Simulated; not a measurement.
# S6P2Hg2, LDA: a self-consistent calculation at fixed positions

Program: an electronic-structure code (development build), plane waves with its own PAW datasets. The cell is a crystal's, with a point defect. It was generated, and needn't be a real material. It carries a charge of -2 e.

## Input

Lengths are in Å, energies in eV and positions fractional. Keys for the starting density, mixing and convergence are left out.

```yaml
crystal:
  lattice:
    - [-0.030261, 5.909401, -0.002464]
    - [5.545268, -2.98297, -0.009107]
    - [1.989826, -0.006756, -7.95875]
  atoms:
    - { symbol: S, position: [0.755386, 0.076738, 0.754473] }
    - { symbol: S, position: [0.732836, 0.966261, 0.244189] }
    - { symbol: S, position: [0.600446, 0.506326, 0.624954] }
    - { symbol: S, position: [0.068044, 0.461956, 0.343609] }
    - { symbol: P, position: [0.901088, 0.818168, 0.71128] }
    - { symbol: P, position: [0.146969, 0.193109, 0.280369] }
    - { symbol: Hg, position: [0.213286, 0.40377, 0.792763] }
    - { symbol: Hg, position: [0.766582, 0.593968, 0.197653] }
    - { symbol: S, position: [0.140944, 0.75219, 0.900269] }
    - { symbol: S, position: [0.38586, 0.245973, 0.095423] }
kpoints:
  mp_grid: { grid: [4, 4, 3], shift: [0.5, 0.0, 0.0] }
magnetization:
  spin_polarized: false
scf:
  occupations: { method: fermi_dirac, width: 0.1401 }
  lower_state_search: "off"
hamiltonian:
  pseudopotentials: { kind: paw }
  xc: lda
total_charge: -2
basis:
  ecutwfc: 420
```

## Result

- Free energy: -33701.9935 eV per cell, -3370.1994 eV per atom (its zero depends on the PAW datasets)
- Energy extrapolated to zero smearing: -33701.9545 eV per cell
- Valence electrons: 88
- k-points at the start of the run: 24
- Spin: not polarised

Electrons near each atom are the smooth valence density's integral over a sphere (radii in Å: S 1.32, P 1.39, Hg 1.40). The spheres may overlap, only waves up to 11 Å⁻¹ are summed, and the values aren't ionic charges.

| Atom | Electrons |
|---|---|
| S 1 | 5.24 |
| S 2 | 5.28 |
| S 3 | 5.37 |
| S 4 | 5.40 |
| P 5 | 4.67 |
| P 6 | 5.17 |
| Hg 7 | 18.66 |
| Hg 8 | 18.65 |
| S 9 | 5.27 |
| S 10 | 5.58 |

Long-wave Fourier components of the smooth valence density, as the integral over the cell of the density times exp(-iG·r), in electrons:

| h k l | d, Å | Re | Im |
|---|---|---|---|
| 0 0 1 | 7.955 | 11.3 | -0.27 |
| 0 1 0 | 5.362 | -25.5 | -2.38 |
| 1 -1 0 | 5.198 | 18.4 | 2.64 |
| 1 0 0 | 5.154 | 10.1 | 2.99 |
| 0 1 1 | 5.056 | 5.98 | 0.88 |
| 1 -1 -1 | 4.607 | 23.0 | -2.63 |
| 1 0 1 | 4.579 | 23.4 | -3.44 |
| 1 -1 1 | 4.134 | -19.1 | -6.51 |
| 1 0 -1 | 4.109 | -22.0 | -4.83 |
| 0 1 -1 | 4.015 | -11.6 | 0.53 |
| 0 0 2 | 3.978 | -35.9 | -2.01 |
| 0 1 2 | 3.650 | 18.5 | 3.17 |
| 1 -1 -2 | 3.355 | 7.54 | 1.50 |
| 1 0 2 | 3.346 | 12.2 | 3.57 |

This state isn't known to be the ground state.
